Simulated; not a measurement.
# Sc2Si2Pr2, PBE: a self-consistent calculation at fixed positions

Program: an electronic-structure code (development build), plane waves with its own PAW datasets. The cell is a known structure type with other elements put in, then strained and with its atoms displaced. It was generated, and needn't be a real material.

## Input

Lengths are in Å, energies in eV and positions fractional. Keys for the starting density, mixing and convergence are left out.

```yaml
crystal:
  lattice:
    - [0.059314, 4.295344, -0.019752]
    - [4.360721, 0.059314, 0.062984]
    - [2.094855, 2.213444, -7.787701]
  atoms:
    - { symbol: Sc, position: [0.454465, 0.971196, 0.018429] }
    - { symbol: Sc, position: [0.025074, 0.543059, 0.005626] }
    - { symbol: Si, position: [0.087219, 0.109442, 0.760679] }
    - { symbol: Si, position: [0.850357, 0.842281, 0.268695] }
    - { symbol: Pr, position: [0.327709, 0.300581, 0.336224] }
    - { symbol: Pr, position: [0.724926, 0.65597, 0.628663] }
kpoints:
  mp_grid: { grid: [4, 4, 3], shift: [0.0, 0.0, 0.0] }
magnetization:
  spin_polarized: false
scf:
  occupations: { method: fermi_dirac }
  lower_state_search: "off"
hamiltonian:
  pseudopotentials: { kind: paw }
  xc: pbe
basis:
  ecutwfc: 420
```

## Result

- Free energy: -19414.0284 eV per cell, -3235.6714 eV per atom (its zero depends on the PAW datasets)
- Energy extrapolated to zero smearing: -19413.5231 eV per cell
- Valence electrons: 56
- k-points at the start of the run: 26
- Spin: not polarised

Electrons near each atom are the smooth valence density's integral over a sphere (radii in Å: Sc 1.40, Si 1.40, Pr 1.40). The spheres may overlap, only waves up to 11 Å⁻¹ are summed, and the values aren't ionic charges.

| Atom | Electrons |
|---|---|
| Sc 1 | 9.61 |
| Sc 2 | 9.61 |
| Si 3 | 3.25 |
| Si 4 | 3.39 |
| Pr 5 | 10.45 |
| Pr 6 | 10.41 |

Long-wave Fourier components of the smooth valence density, as its integral over the cell times exp(-iG·r), in electrons:

| h k l | d, Å | Re | Im |
|---|---|---|---|
| 0 0 1 | 7.807 | 6.09 | -3.01 |
| 0 1 0 | 4.230 | -4.07 | 3.12 |
| 0 1 1 | 4.166 | -3.54 | 1.38 |
| 1 0 1 | 4.151 | -6.29 | -2.08 |
| 1 0 0 | 4.130 | -1.71 | -2.01 |
| 0 0 2 | 3.903 | 7.25 | -2.42 |
| 0 1 -1 | 3.391 | 10.4 | 3.41 |
| 1 0 2 | 3.328 | 10.2 | -1.21 |
| 1 0 -1 | 3.296 | 10.1 | -7.40 |
| 0 1 2 | 3.294 | 9.93 | 6.41 |
| 1 1 1 | 3.102 | 2.05 | 2.24 |
| 1 -1 0 | 3.017 | 0.27 | -4.57 |
| 1 1 0 | 2.896 | -18.5 | 0.02 |
| 1 1 2 | 2.869 | -16.2 | 0.48 |

This state isn't known to be the ground state.
